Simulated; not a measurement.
# Ru2MoB4, PBE with spin-orbit coupling: a self-consistent calculation at fixed positions

Program: an electronic-structure code (development build), plane waves with its own PAW datasets. The cell is a known structure type with other elements put in, then strained and with its atoms displaced. It was generated, and needn't be a real material.

## Input

Lengths are in Å, energies in eV and positions fractional. Keys for the starting density, mixing and convergence are left out.

```yaml
crystal:
  lattice:
    - [0.020673, -0.025361, 3.169174]
    - [3.236115, -0.010564, 0.021091]
    - [1.586158, 6.659076, -1.626857]
  atoms:
    - { symbol: Ru, position: [0.147666, 0.849917, 0.34727] }
    - { symbol: Ru, position: [0.838882, 0.179992, 0.648903] }
    - { symbol: Mo, position: [0.450223, 0.995761, 0.99849] }
    - { symbol: B, position: [0.374724, 0.59031, 0.754531] }
    - { symbol: B, position: [0.583403, 0.376676, 0.237756] }
    - { symbol: B, position: [0.962931, 0.470006, 0.875845] }
    - { symbol: B, position: [0.042896, 0.42031, 0.127463] }
kpoints:
  mp_grid: { grid: [6, 6, 3], shift: [0.5, 0.0, 0.0] }
magnetization:
  noncollinear: true
  spin_orbit: true
scf:
  occupations: { method: cold, width: 0.0108 }
hamiltonian:
  pseudopotentials: { kind: paw_fr }
  xc: pbe
basis:
  ecutwfc: 420
```

## Result

- Free energy: -17341.3403 eV per cell, -2477.3343 eV per atom (its zero depends on the PAW datasets)
- Energy extrapolated to zero smearing: -17341.3403 eV per cell
- Valence electrons: 58
- k-points at the start of the run: 54
- Spin: spinor wavefunctions, with every site's spin moment under 0.01 μB

Electrons near each atom are the smooth valence density's integral over a sphere (radii in Å: Ru 1.40, Mo 1.40, B 1.15). The spheres may overlap, only waves up to 11 Å⁻¹ are summed, and the values aren't ionic charges.

| Atom | Electrons |
|---|---|
| Ru 1 | 15.35 |
| Ru 2 | 15.40 |
| Mo 3 | 13.29 |
| B 4 | 3.21 |
| B 5 | 3.28 |
| B 6 | 3.79 |
| B 7 | 3.67 |

Long-wave Fourier components of the smooth valence density, as its integral over the cell times exp(-iG·r), in electrons:

| h k l | d, Å | Re | Im |
|---|---|---|---|
| 0 0 1 | 6.651 | -0.62 | -0.11 |
| 0 0 2 | 3.325 | -1.48 | -0.15 |
| 0 1 0 | 3.149 | 13.2 | -2.09 |
| 0 1 1 | 3.140 | 12.0 | -1.48 |
| 1 0 -1 | 3.094 | -0.18 | -2.47 |
| 1 0 0 | 3.071 | 4.25 | -2.38 |
| 0 1 -1 | 2.622 | -10.1 | 1.52 |
| 0 1 2 | 2.606 | -8.57 | 1.61 |
| 1 0 -2 | 2.598 | -20.3 | -2.09 |
| 1 0 1 | 2.559 | -20.2 | -2.78 |
| 1 1 0 | 2.279 | 8.84 | -2.73 |
| 1 -1 -1 | 2.249 | 8.48 | 0.81 |
| 0 0 3 | 2.217 | 16.8 | 0.65 |
| 1 1 -1 | 2.166 | -14.0 | -1.41 |

This state isn't known to be the ground state.
